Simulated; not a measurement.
# ZrTe, a composed functional: a self-consistent calculation at fixed positions

Program: an electronic-structure code (development build), plane waves with its own PAW datasets. The cell matches entry 1541211 of the Crystallography Open Database, at 1.002 times its volume per atom.

## Input

Lengths are in Å, energies in eV and positions fractional. Keys for the starting density, mixing and convergence are left out.

```yaml
crystal:
  lattice:
    - [3.76510053, 0.0, 0.0]
    - [-1.88255026, 3.26066911, 0.0]
    - [0.0, 0.0, 3.86415579]
  atoms:
    - { symbol: Zr, position: [0.0, 0.0, 0.0] }
    - { symbol: Te, position: [0.3333, 0.6667, 0.5] }
kpoints:
  mp_grid: { grid: [6, 6, 5], shift: [0.0, 0.0, 0.5] }
magnetization:
  spin_polarized: false
scf:
  occupations: { method: fermi_dirac }
hamiltonian:
  pseudopotentials: { kind: paw }
  xc: { exchange: { slater: 0.76, b88: 0.24 }, correlation: lyp }
basis:
  ecutwfc: 420
```

## Result

- Free energy: -10892.6945 eV per cell, -5446.3473 eV per atom (its zero depends on the PAW datasets)
- Energy extrapolated to zero smearing: -10892.6887 eV per cell
- Valence electrons: 28
- k-points at the start of the run: 39
- Spin: not polarised

Electrons near each atom are the smooth valence density's integral over a sphere (radii in Å: Zr 1.40, Te 1.40). The spheres may overlap, only waves up to 11 Å⁻¹ are summed, and the values aren't ionic charges.

| Atom | Electrons |
|---|---|
| Zr 1 | 10.06 |
| Te 2 | 14.35 |

Long-wave Fourier components of the smooth valence density, as its integral over the cell times exp(-iG·r), in electrons:

| h k l | d, Å | Re | Im |
|---|---|---|---|
| 0 0 1 | 3.864 | -3.71 | 0.00 |
| 1 -1 0 | 3.261 | 1.39 | 8.65 |
| 0 1 0 | 3.261 | 1.39 | 8.66 |
| 1 0 0 | 3.261 | 1.39 | -8.66 |
| 1 -1 1 | 2.492 | 8.49 | -6.81 |
| 1 -1 -1 | 2.492 | 8.49 | -6.81 |
| 0 1 1 | 2.492 | 8.48 | -6.81 |
| 0 1 -1 | 2.492 | 8.48 | -6.81 |
| 1 0 1 | 2.492 | 8.48 | 6.81 |
| 1 0 -1 | 2.492 | 8.48 | 6.81 |
| 0 0 2 | 1.932 | 8.64 | 0.00 |
| 1 -2 0 | 1.883 | 8.29 | 0.00 |
| 2 -1 0 | 1.883 | 8.29 | 0.00 |
| 1 1 0 | 1.883 | 8.29 | 0.00 |

This state isn't known to be the ground state.
